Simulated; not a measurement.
# Li2Pt2Ga4, a composed functional: a self-consistent calculation at fixed positions

Program: an electronic-structure code (development build), plane waves with its own PAW datasets. The cell is strained, with displaced atoms. It was generated, and needn't be a real material.

## Input

Lengths are in Å, energies in eV and positions fractional. Keys for the starting density, mixing and convergence are left out.

```yaml
crystal:
  lattice:
    - [-3.194747, 6.287021, 3.067783]
    - [3.192065, -0.08344, 3.23198]
    - [3.041155, 3.03298, 0.06747]
  atoms:
    - { symbol: Li, position: [0.992077, 0.022606, 0.021548] }
    - { symbol: Li, position: [0.478473, 0.48286, 0.987099] }
    - { symbol: Pt, position: [0.258653, 0.747744, 0.486166] }
    - { symbol: Pt, position: [0.763611, 0.23933, 0.520239] }
    - { symbol: Ga, position: [0.133287, 0.381941, 0.275312] }
    - { symbol: Ga, position: [0.634625, 0.885682, 0.224623] }
    - { symbol: Ga, position: [0.365909, 0.130509, 0.759523] }
    - { symbol: Ga, position: [0.854703, 0.630124, 0.747101] }
kpoints:
  mp_grid: { grid: [3, 5, 5], shift: [0.5, 0.0, 0.5] }
magnetization:
  spin_polarized: false
scf:
  occupations: { method: fermi_dirac, width: 0.0398 }
  lower_state_search: "off"
hamiltonian:
  pseudopotentials: { kind: paw }
  xc: { exchange: r2scan, correlation: pbe }
basis:
  ecutwfc: 500
```

## Result

- Free energy: -40642.9491 eV per cell, -5080.3686 eV per atom (its zero depends on the PAW datasets)
- Energy extrapolated to zero smearing: -40642.9430 eV per cell
- Valence electrons: 94
- k-points at the start of the run: 38
- Spin: not polarised

Electrons near each atom are the smooth valence density's integral over a sphere (radii in Å: Li 1.40, Pt 1.40, Ga 1.40). The spheres may overlap, only waves up to 11 Å⁻¹ are summed, and the values aren't ionic charges.

| Atom | Electrons |
|---|---|
| Li 1 | 2.88 |
| Li 2 | 2.91 |
| Pt 3 | 17.06 |
| Pt 4 | 17.09 |
| Ga 5 | 12.08 |
| Ga 6 | 12.08 |
| Ga 7 | 12.07 |
| Ga 8 | 12.04 |

Long-wave Fourier components of the smooth valence density, as its integral over the cell times exp(-iG·r), in electrons:

| h k l | d, Å | Re | Im |
|---|---|---|---|
| 1 0 0 | 7.212 | -0.04 | 0.34 |
| 0 1 0 | 3.866 | 0.83 | -0.71 |
| 0 1 1 | 3.754 | 4.82 | 0.43 |
| 1 -1 0 | 3.733 | -19.0 | 3.52 |
| 1 0 1 | 3.691 | -6.15 | 0.83 |
| 2 0 0 | 3.606 | -26.9 | 4.08 |
| 1 1 1 | 3.601 | -18.3 | 1.20 |
| 0 0 1 | 3.500 | -20.2 | 0.62 |
| 1 1 0 | 3.155 | -10.6 | 0.61 |
| 1 -1 -1 | 3.112 | -10.6 | -4.20 |
| 2 0 1 | 3.106 | -10.7 | -3.90 |
| 2 -1 0 | 2.948 | -0.55 | 1.38 |
| 2 1 1 | 2.867 | 0.43 | -1.32 |
| 1 0 -1 | 2.792 | -0.05 | 2.20 |

This state isn't known to be the ground state.
